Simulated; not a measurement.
# Sn4Bi2, r2SCAN: a self-consistent calculation at fixed positions

Program: an electronic-structure code (development build), plane waves with its own PAW datasets. The cell is a known structure type with other elements put in, at an estimated volume. It was generated, and needn't be a real material.

## Input

Lengths are in Å, energies in eV and positions fractional. Keys for the starting density, mixing and convergence are left out.

```yaml
crystal:
  lattice:
    - [-3.526997, 3.526997, 3.142776]
    - [3.526997, -3.526997, 3.142776]
    - [3.526997, 3.526997, -3.142776]
  atoms:
    - { symbol: Sn, position: [0.665, 0.165, 0.83] }
    - { symbol: Sn, position: [0.165, 0.335, 0.5] }
    - { symbol: Sn, position: [0.335, 0.835, 0.17] }
    - { symbol: Sn, position: [0.835, 0.665, 0.5] }
    - { symbol: Bi, position: [0.25, 0.25, 0.0] }
    - { symbol: Bi, position: [0.75, 0.75, 0.0] }
kpoints:
  mp_grid: { grid: [4, 4, 4], shift: [0.0, 0.0, 0.0] }
magnetization:
  spin_polarized: false
scf:
  occupations: { method: fermi_dirac }
  lower_state_search: "off"
hamiltonian:
  pseudopotentials: { kind: paw }
  xc: r2scan
basis:
  ecutwfc: 500
```

## Result

- Free energy: -48973.2028 eV per cell, -8162.2005 eV per atom (its zero depends on the PAW datasets)
- Energy extrapolated to zero smearing: -48973.1410 eV per cell
- Valence electrons: 86
- k-points at the start of the run: 13
- Spin: not polarised

Electrons near each atom are the smooth valence density's integral over a sphere (radii in Å: Sn 1.40, Bi 1.40). The spheres may overlap, only waves up to 11 Å⁻¹ are summed, and the values aren't ionic charges.

| Atom | Electrons |
|---|---|
| Sn 1 | 12.20 |
| Sn 2 | 12.20 |
| Sn 3 | 12.20 |
| Sn 4 | 12.20 |
| Bi 5 | 13.02 |
| Bi 6 | 13.02 |

Long-wave Fourier components of the smooth valence density, as its integral over the cell times exp(-iG·r), in electrons:

| h k l | d, Å | Re | Im |
|---|---|---|---|
| 0 0 1 | 4.988 | 11.5 | 0.00 |
| 1 -1 0 | 4.988 | 11.5 | 0.00 |
| 1 -1 1 | 3.527 | 0.67 | 0.00 |
| 1 -1 -1 | 3.527 | 0.67 | 0.00 |
| 1 1 -1 | 3.143 | 17.2 | 0.00 |
| 0 1 1 | 2.820 | 23.2 | 0.00 |
| 0 1 -2 | 2.820 | -23.2 | 0.00 |
| 1 0 1 | 2.820 | -23.2 | 0.00 |
| 1 0 -2 | 2.820 | 23.2 | 0.00 |
| 1 -2 0 | 2.820 | -23.2 | 0.00 |
| 1 -2 1 | 2.820 | 23.2 | 0.00 |
| 2 -1 0 | 2.820 | 23.2 | 0.00 |
| 2 -1 -1 | 2.820 | -23.2 | 0.00 |
| 0 2 -1 | 2.659 | -21.3 | 0.00 |

This state isn't known to be the ground state.
